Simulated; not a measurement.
# Co7Mo6, PBE: a self-consistent calculation at fixed positions

Program: an electronic-structure code (development build), plane waves with its own PAW datasets. The cell matches entry 2310288 of the Crystallography Open Database, at 1.010 times its volume per atom.

## Input

Lengths are in Å, energies in eV and positions fractional. Keys for the starting density, mixing and convergence are left out.

```yaml
crystal:
  lattice:
    - [2.388691, 4.137331, 0.0]
    - [-2.388691, 4.137331, 0.0]
    - [0.0, -2.75822, 8.565909]
  atoms:
    - { symbol: Co, position: [0.0895, 0.0895, 0.7686] }
    - { symbol: Co, position: [0.5896, 0.0895, 0.7686] }
    - { symbol: Co, position: [0.0895, 0.5896, 0.7686] }
    - { symbol: Co, position: [0.4104, 0.9105, 0.2314] }
    - { symbol: Co, position: [0.9105, 0.9105, 0.2314] }
    - { symbol: Co, position: [0.9105, 0.4104, 0.2314] }
    - { symbol: Mo, position: [0.1655, 0.1655, 0.4965] }
    - { symbol: Mo, position: [0.8345, 0.8345, 0.5035] }
    - { symbol: Co, position: [0.0, 0.0, 0.0] }
    - { symbol: Mo, position: [0.4518, 0.4518, 0.3554] }
    - { symbol: Mo, position: [0.5482, 0.5482, 0.6446] }
    - { symbol: Mo, position: [0.3483, 0.3483, 0.0449] }
    - { symbol: Mo, position: [0.6517, 0.6517, 0.9551] }
kpoints:
  mp_grid: { grid: [5, 5, 2], shift: [0.0, 0.0, 0.5] }
magnetization:
  spin_polarized: false
scf:
  occupations: { method: fermi_dirac }
  lower_state_search: "off"
hamiltonian:
  pseudopotentials: { kind: paw }
  xc: pbe
basis:
  ecutwfc: 420
```

## Result

- Free energy: -65619.7627 eV per cell, -5047.6741 eV per atom (its zero depends on the PAW datasets)
- Energy extrapolated to zero smearing: -65619.4950 eV per cell
- Valence electrons: 203
- k-points at the start of the run: 15
- Spin: not polarised

Electrons near each atom are the smooth valence density's integral over a sphere (radii in Å: Co 1.39, Mo 1.40). The spheres may overlap, only waves up to 11 Å⁻¹ are summed, and the values aren't ionic charges.

| Atom | Electrons |
|---|---|
| Co 1 | 17.20 |
| Co 2 | 17.20 |
| Co 3 | 17.20 |
| Co 4 | 17.20 |
| Co 5 | 17.20 |
| Co 6 | 17.20 |
| Mo 7 | 12.76 |
| Mo 8 | 12.76 |
| Co 9 | 17.05 |
| Mo 10 | 12.94 |
| Mo 11 | 12.94 |
| Mo 12 | 12.61 |
| Mo 13 | 12.61 |

Long-wave Fourier components of the smooth valence density, as its integral over the cell times exp(-iG·r), in electrons:

| h k l | d, Å | Re | Im |
|---|---|---|---|
| 0 0 1 | 8.566 | 10.8 | 0.00 |
| 0 0 2 | 4.283 | -37.5 | 0.00 |
| 0 1 0 | 4.085 | 18.1 | 0.00 |
| 1 0 0 | 4.085 | 18.1 | 0.00 |
| 1 1 -1 | 4.085 | 18.1 | 0.00 |
| 1 1 0 | 3.938 | 2.08 | 0.00 |
| 0 1 -1 | 3.938 | 2.08 | 0.00 |
| 1 0 -1 | 3.938 | 2.08 | 0.00 |
| 0 1 1 | 3.478 | 13.5 | 0.00 |
| 1 1 -2 | 3.478 | 13.5 | 0.00 |
| 1 0 1 | 3.478 | 13.5 | 0.00 |
| 1 1 1 | 3.223 | -5.75 | 0.00 |
| 0 1 -2 | 3.223 | -5.75 | 0.00 |
| 1 0 -2 | 3.223 | -5.75 | 0.00 |

This state isn't known to be the ground state.
